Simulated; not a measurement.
# MoYBa2O6, PBEsol +U with spin-orbit coupling: a self-consistent calculation at fixed positions

Program: an electronic-structure code (development build), plane waves with its own PAW datasets. The cell is a known structure type with other elements put in, at an estimated volume. It was generated, and needn't be a real material.

## Input

Lengths are in Å, energies in eV and positions fractional. Keys for the starting density, mixing and convergence are left out.

```yaml
crystal:
  lattice:
    - [0.0, 4.24006338, 4.24006338]
    - [4.24006338, 0.0, 4.24006338]
    - [4.24006338, 4.24006338, 0.0]
  atoms:
    - { symbol: Mo, position: [0.0, 0.0, 0.0] }
    - { symbol: "Y", position: [0.5, 0.5, 0.5] }
    - { symbol: Ba, position: [0.25, 0.25, 0.25] }
    - { symbol: Ba, position: [0.75, 0.75, 0.75] }
    - { symbol: O, position: [0.762967767, 0.237032233, 0.237032233] }
    - { symbol: O, position: [0.237032233, 0.762967767, 0.762967767] }
    - { symbol: O, position: [0.237032233, 0.762967767, 0.237032233] }
    - { symbol: O, position: [0.762967767, 0.237032233, 0.762967767] }
    - { symbol: O, position: [0.237032233, 0.237032233, 0.762967767] }
    - { symbol: O, position: [0.762967767, 0.762967767, 0.237032233] }
kpoints:
  mp_grid: { grid: [4, 4, 4], shift: [0.0, 0.0, 0.0] }
magnetization:
  noncollinear: true
  spin_orbit: true
scf:
  occupations: { method: gaussian, width: 0.0179 }
hamiltonian:
  pseudopotentials: { kind: paw_fr }
  xc: pbesol
  hubbard:
    projectors: all-electron-ortho-atomic
    sites: [{ species: Mo, l: d, u_eff: 2.14 }]
basis:
  ecutwfc: 420
```

## Result

- Free energy: -23804.8611 eV per cell, -2380.4861 eV per atom (its zero depends on the PAW datasets)
- Energy extrapolated to zero smearing: -23804.8604 eV per cell
- Valence electrons: 81
- k-points at the start of the run: 36 (the crystal's symmetry wasn't imposed)
- Spin: spinor wavefunctions, with every site's spin moment under 0.01 μB

Electrons near each atom are the smooth valence density's integral over a sphere (radii in Å: Mo 1.40, Y 1.40, Ba 1.40, O 0.95). The spheres may overlap, only waves up to 11 Å⁻¹ are summed, and the values aren't ionic charges.

| Atom | Electrons |
|---|---|
| Mo 1 | 13.10 |
| Y 2 | 9.22 |
| Ba 3 | 7.34 |
| Ba 4 | 7.34 |
| O 5 | 5.66 |
| O 6 | 5.66 |
| O 7 | 5.66 |
| O 8 | 5.66 |
| O 9 | 5.66 |
| O 10 | 5.66 |

Eigenvalues of the Hubbard occupation matrices (spin and orbital together):

- Mo 1 4d: 0.36 0.36 0.39 0.39 0.39 0.39 0.40 0.40 0.56 0.56

Long-wave Fourier components of the smooth valence density, as its integral over the cell times exp(-iG·r), in electrons:

| h k l | d, Å | Re | Im |
|---|---|---|---|
| 0 0 1 | 4.896 | 5.41 | 0.00 |
| 0 1 0 | 4.896 | 5.41 | 0.00 |
| 1 0 0 | 4.896 | 5.41 | 0.00 |
| 1 1 1 | 4.896 | 5.41 | 0.00 |
| 0 1 1 | 4.240 | 16.7 | 0.00 |
| 1 0 1 | 4.240 | 16.7 | 0.00 |
| 1 1 0 | 4.240 | 16.7 | 0.00 |
| 0 1 -1 | 2.998 | 10.8 | 0.00 |
| 1 0 -1 | 2.998 | 10.8 | 0.00 |
| 1 1 2 | 2.998 | 10.8 | 0.00 |
| 1 2 1 | 2.998 | 10.8 | 0.00 |
| 1 -1 0 | 2.998 | 10.8 | 0.00 |
| 2 1 1 | 2.998 | 10.8 | 0.00 |
| 0 1 2 | 2.557 | 1.26 | 0.00 |

A later search on this cell and these settings reached a state 18 meV per atom lower, so the state above isn't the ground state.
